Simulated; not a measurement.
# Rh2O6La2, PBE +U: a self-consistent calculation at fixed positions

Program: an electronic-structure code (development build), plane waves with its own PAW datasets. The cell is a known structure type with other elements put in, at an estimated volume. It was generated, and needn't be a real material.

## Input

Lengths are in Å, energies in eV and positions fractional. Keys for the starting density, mixing and convergence are left out.

```yaml
crystal:
  lattice:
    - [4.06061616, 0.0, 0.0]
    - [0.0, 4.06061616, 0.0]
    - [0.0, 0.0, 8.12123231]
  atoms:
    - { symbol: Rh, position: [0.0, 0.0, 0.0], spin: 1.0 }
    - { symbol: Rh, position: [0.0, 0.0, 0.5], spin: 1.0 }
    - { symbol: O, position: [0.5, 0.0, 0.0] }
    - { symbol: O, position: [0.5, 0.0, 0.5] }
    - { symbol: O, position: [0.0, 0.5, 0.0] }
    - { symbol: O, position: [0.0, 0.5, 0.5] }
    - { symbol: O, position: [0.0, 0.0, 0.25] }
    - { symbol: O, position: [0.0, 0.0, 0.75] }
    - { symbol: La, position: [0.5, 0.5, 0.25] }
    - { symbol: La, position: [0.5, 0.5, 0.75] }
kpoints:
  mp_grid: { grid: [5, 5, 3], shift: [0.5, 0.5, 0.5] }
magnetization:
  spin_polarized: true
scf:
  occupations: { method: gaussian, width: 0.0233 }
hamiltonian:
  pseudopotentials: { kind: paw }
  xc: pbe
  hubbard:
    sites: [{ species: Rh, l: d, u_eff: 2.6 }]
    projectors: all-electron-ortho-atomic
basis:
  ecutwfc: 420
```

## Result

- Free energy: -28711.3590 eV per cell, -2871.1359 eV per atom (its zero depends on the PAW datasets)
- Energy extrapolated to zero smearing: -28711.3590 eV per cell
- Valence electrons: 92
- k-points at the start of the run: 12
- Spin: collinear, with every site's spin moment under 0.01 μB

Electrons near each atom are the smooth valence density's integral over a sphere (radii in Å: Rh 1.40, O 0.95, La 1.40). The spheres may overlap, only waves up to 11 Å⁻¹ are summed, and the values aren't ionic charges.

| Atom | Electrons |
|---|---|
| Rh 1 | 16.69 |
| Rh 2 | 16.69 |
| O 3 | 5.65 |
| O 4 | 5.65 |
| O 5 | 5.65 |
| O 6 | 5.65 |
| O 7 | 5.65 |
| O 8 | 5.65 |
| La 9 | 8.00 |
| La 10 | 8.00 |

Long-wave Fourier components of the smooth valence density, as the integral over the cell of the density times exp(-iG·r), in electrons:

| h k l | d, Å | Re | Im |
|---|---|---|---|
| 0 1 0 | 4.061 | 24.1 | 0.00 |
| 1 0 0 | 4.061 | 24.1 | 0.00 |
| 0 0 2 | 4.061 | 24.1 | 0.00 |
| 1 1 0 | 2.871 | 19.0 | 0.00 |
| 1 -1 0 | 2.871 | 19.0 | 0.00 |
| 0 1 2 | 2.871 | 19.0 | 0.00 |
| 0 1 -2 | 2.871 | 19.0 | 0.00 |
| 1 0 2 | 2.871 | 19.0 | 0.00 |
| 1 0 -2 | 2.871 | 19.0 | 0.00 |
| 1 1 2 | 2.344 | -10.0 | 0.00 |
| 1 1 -2 | 2.344 | -10.0 | 0.00 |
| 1 -1 2 | 2.344 | -10.0 | 0.00 |
| 1 -1 -2 | 2.344 | -10.0 | 0.00 |
| 0 2 0 | 2.030 | 34.9 | 0.00 |

This state isn't known to be the ground state.
